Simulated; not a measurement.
# Sb2, r2SCAN: a self-consistent calculation at fixed positions

Program: an electronic-structure code (development build), plane waves with its own PAW datasets. The system is an isolated atom, molecule or cluster in a periodic box.

## Input

Lengths are in Å, energies in eV and positions fractional. Keys for the starting density, mixing and convergence are left out.

```yaml
crystal:
  lattice:
    - [10.571996, 0.0, 0.0]
    - [0.0, 10.138144, 0.0]
    - [0.0, 0.0, 11.066569]
  atoms:
    - { symbol: Sb, position: [0.909829, 0.825199, 0.809515] }
    - { symbol: Sb, position: [0.724035, 0.689709, 0.816898] }
kpoints:
  mp_grid: { grid: [1, 1, 1], shift: [0.0, 0.0, 0.0] }
magnetization:
  spin_polarized: false
scf:
  occupations: { method: fermi_dirac }
  lower_state_search: "off"
hamiltonian:
  pseudopotentials: { kind: paw }
  xc: r2scan
basis:
  ecutwfc: 500
```

## Result

- Free energy: -12995.8726 eV per cell, -6497.9363 eV per atom (its zero depends on the PAW datasets)
- Energy extrapolated to zero smearing: -12995.8726 eV per cell
- Valence electrons: 30
- k-points at the start of the run: 1
- Spin: not polarised

Electrons near each atom are the smooth valence density's integral over a sphere (radii in Å: Sb 1.40). The spheres may overlap, only waves up to 11 Å⁻¹ are summed, and the values aren't ionic charges.

| Atom | Electrons |
|---|---|
| Sb 1 | 13.11 |
| Sb 2 | 13.11 |

Long-wave Fourier components of the smooth valence density, as its integral over the cell times exp(-iG·r), in electrons:

| h k l | d, Å | Re | Im |
|---|---|---|---|
| 0 0 1 | 11.067 | 11.0 | 26.3 |
| 1 0 0 | 10.572 | 9.70 | 21.7 |
| 0 1 0 | 10.138 | 1.21 | 25.8 |
| 1 0 1 | 7.644 | -15.7 | 16.8 |
| 1 0 -1 | 7.644 | 22.3 | -0.52 |
| 0 1 1 | 7.476 | -22.5 | 10.7 |
| 0 1 -1 | 7.476 | 22.9 | 8.36 |
| 1 1 0 | 7.317 | -12.9 | 6.49 |
| 1 -1 0 | 7.317 | 24.7 | -9.70 |
| 1 1 1 | 6.104 | -10.8 | -9.25 |
| 1 1 -1 | 6.104 | 0.93 | 13.2 |
| 1 -1 1 | 6.104 | 17.8 | 18.3 |
| 1 -1 -1 | 6.104 | 0.59 | -25.3 |
| 0 0 2 | 5.533 | -17.5 | 17.8 |

This state isn't known to be the ground state.
